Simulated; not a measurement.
# Ru2Si2Gd2, a composed functional: a self-consistent calculation at fixed positions

Program: an electronic-structure code (development build), plane waves with its own PAW datasets. The cell is a slab in vacuum. It was generated, and needn't be a real material.

## Input

Lengths are in Å, energies in eV and positions fractional. Keys for the starting density, mixing and convergence are left out.

```yaml
crystal:
  lattice:
    - [4.20236, 0.0, 0.0]
    - [0.273557, -6.826503, 0.0]
    - [0.0, 0.0, 14.250584]
  atoms:
    - { symbol: Ru, position: [0.731022, 0.957441, 0.066698], spin: 2.0 }
    - { symbol: Ru, position: [0.274494, 0.022313, 0.210212], spin: 2.0 }
    - { symbol: Si, position: [0.259847, 0.131527, 0.074375], spin: 0.0 }
    - { symbol: Si, position: [0.726856, 0.790613, 0.234673], spin: 0.0 }
    - { symbol: Gd, position: [0.25774, 0.679198, 0.081896], spin: 7.0 }
    - { symbol: Gd, position: [0.748364, 0.330278, 0.240468], spin: 7.0 }
kpoints:
  mp_grid: { grid: [4, 3, 1], shift: [0.5, 0.0, 0.0] }
magnetization:
  spin_polarized: true
scf:
  occupations: { method: fermi_dirac }
hamiltonian:
  pseudopotentials: { kind: paw }
  xc: { exchange: { rpbe: 0.32, slater: 0.68 }, correlation: pbesol }
basis:
  ecutwfc: 420
```

## Result

- Free energy: -31083.0350 eV per cell, -5180.5058 eV per atom (its zero depends on the PAW datasets)
- Energy extrapolated to zero smearing: -31082.9111 eV per cell
- Valence electrons: 76
- k-points at the start of the run: 6
- Spin: collinear
- Total spin moment of the cell: about 14.4 μB

Electrons near each atom are the smooth valence density's integral over a sphere (radii in Å: Ru 1.40, Si 1.40, Gd 1.40). The spheres may overlap, only waves up to 11 Å⁻¹ are summed, and the values aren't ionic charges. The spin moments are the program's own, from other spheres that don't overlap.

| Atom | Electrons | Spin moment, μB |
|---|---|---|
| Ru 1 | 15.21 | -0.02 |
| Ru 2 | 15.36 | -0.01 |
| Si 3 | 3.96 | 0.00 |
| Si 4 | 3.15 | 0.00 |
| Gd 5 | 15.75 | 6.90 |
| Gd 6 | 15.64 | 6.91 |

Long-wave Fourier components of the smooth valence density, as the integral over the cell of the density times exp(-iG·r), in electrons:

| h k l | d, Å | Re | Im |
|---|---|---|---|
| 0 0 1 | 14.251 | 38.1 | -52.9 |
| 0 0 2 | 7.125 | -12.0 | -36.7 |
| 0 1 0 | 6.827 | 17.0 | 3.09 |
| 0 1 1 | 6.157 | 6.68 | 2.15 |
| 0 1 -1 | 6.157 | 16.5 | 22.5 |
| 0 1 2 | 4.929 | 11.3 | 8.26 |
| 0 1 -2 | 4.929 | -8.93 | 30.3 |
| 0 0 3 | 4.750 | -7.57 | -3.13 |
| 1 0 0 | 4.199 | -4.61 | -0.01 |
| 1 0 1 | 4.028 | -1.70 | -0.66 |
| 1 0 -1 | 4.028 | -3.28 | -7.02 |
| 0 1 3 | 3.899 | 20.1 | -0.12 |
| 0 1 -3 | 3.899 | -26.8 | 7.47 |
| 1 1 0 | 3.642 | 11.0 | -2.42 |

This state isn't known to be the ground state.
